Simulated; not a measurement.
# La3P, r2SCAN: a self-consistent calculation at fixed positions

Program: an electronic-structure code (development build), plane waves with its own PAW datasets. The cell is a known structure type with other elements put in, at an estimated volume. It was generated, and needn't be a real material.

## Input

Lengths are in Å, energies in eV and positions fractional. Keys for the starting density, mixing and convergence are left out.

```yaml
crystal:
  lattice:
    - [5.46619, 0.0, 0.0]
    - [0.0, 5.46619, 0.0]
    - [0.0, 0.0, 5.46619]
  atoms:
    - { symbol: La, position: [0.0, 0.5, 0.5] }
    - { symbol: La, position: [0.5, 0.0, 0.5] }
    - { symbol: La, position: [0.5, 0.5, 0.0] }
    - { symbol: P, position: [0.0, 0.0, 0.0] }
kpoints:
  mp_grid: { grid: [4, 4, 4], shift: [0.0, 0.0, 0.0] }
magnetization:
  spin_polarized: false
scf:
  occupations: { method: methfessel_paxton, width: 0.0741 }
  lower_state_search: "off"
hamiltonian:
  pseudopotentials: { kind: paw }
  xc: r2scan
basis:
  ecutwfc: 500
```

## Result

- Free energy: -19553.3038 eV per cell, -4888.3259 eV per atom (its zero depends on the PAW datasets)
- Energy extrapolated to zero smearing: -19553.3012 eV per cell
- Valence electrons: 38
- k-points at the start of the run: 10
- Spin: not polarised

Electrons near each atom are the smooth valence density's integral over a sphere (radii in Å: La 1.40, P 1.39). The spheres may overlap, only waves up to 11 Å⁻¹ are summed, and the values aren't ionic charges.

| Atom | Electrons |
|---|---|
| La 1 | 8.14 |
| La 2 | 8.14 |
| La 3 | 8.14 |
| P 4 | 4.00 |

Long-wave Fourier components of the smooth valence density, as its integral over the cell times exp(-iG·r), in electrons:

| h k l | d, Å | Re | Im |
|---|---|---|---|
| 0 0 1 | 5.466 | -4.02 | 0.00 |
| 0 1 0 | 5.466 | -4.02 | 0.00 |
| 1 0 0 | 5.466 | -4.02 | 0.00 |
| 0 1 1 | 3.865 | -2.64 | 0.00 |
| 0 1 -1 | 3.865 | -2.64 | 0.00 |
| 1 0 1 | 3.865 | -2.64 | 0.00 |
| 1 0 -1 | 3.865 | -2.64 | 0.00 |
| 1 1 0 | 3.865 | -2.64 | 0.00 |
| 1 -1 0 | 3.865 | -2.64 | 0.00 |
| 1 1 1 | 3.156 | 14.7 | 0.00 |
| 1 1 -1 | 3.156 | 14.7 | 0.00 |
| 1 -1 1 | 3.156 | 14.7 | 0.00 |
| 1 -1 -1 | 3.156 | 14.7 | 0.00 |
| 0 0 2 | 2.733 | 11.2 | 0.00 |

This state isn't known to be the ground state.
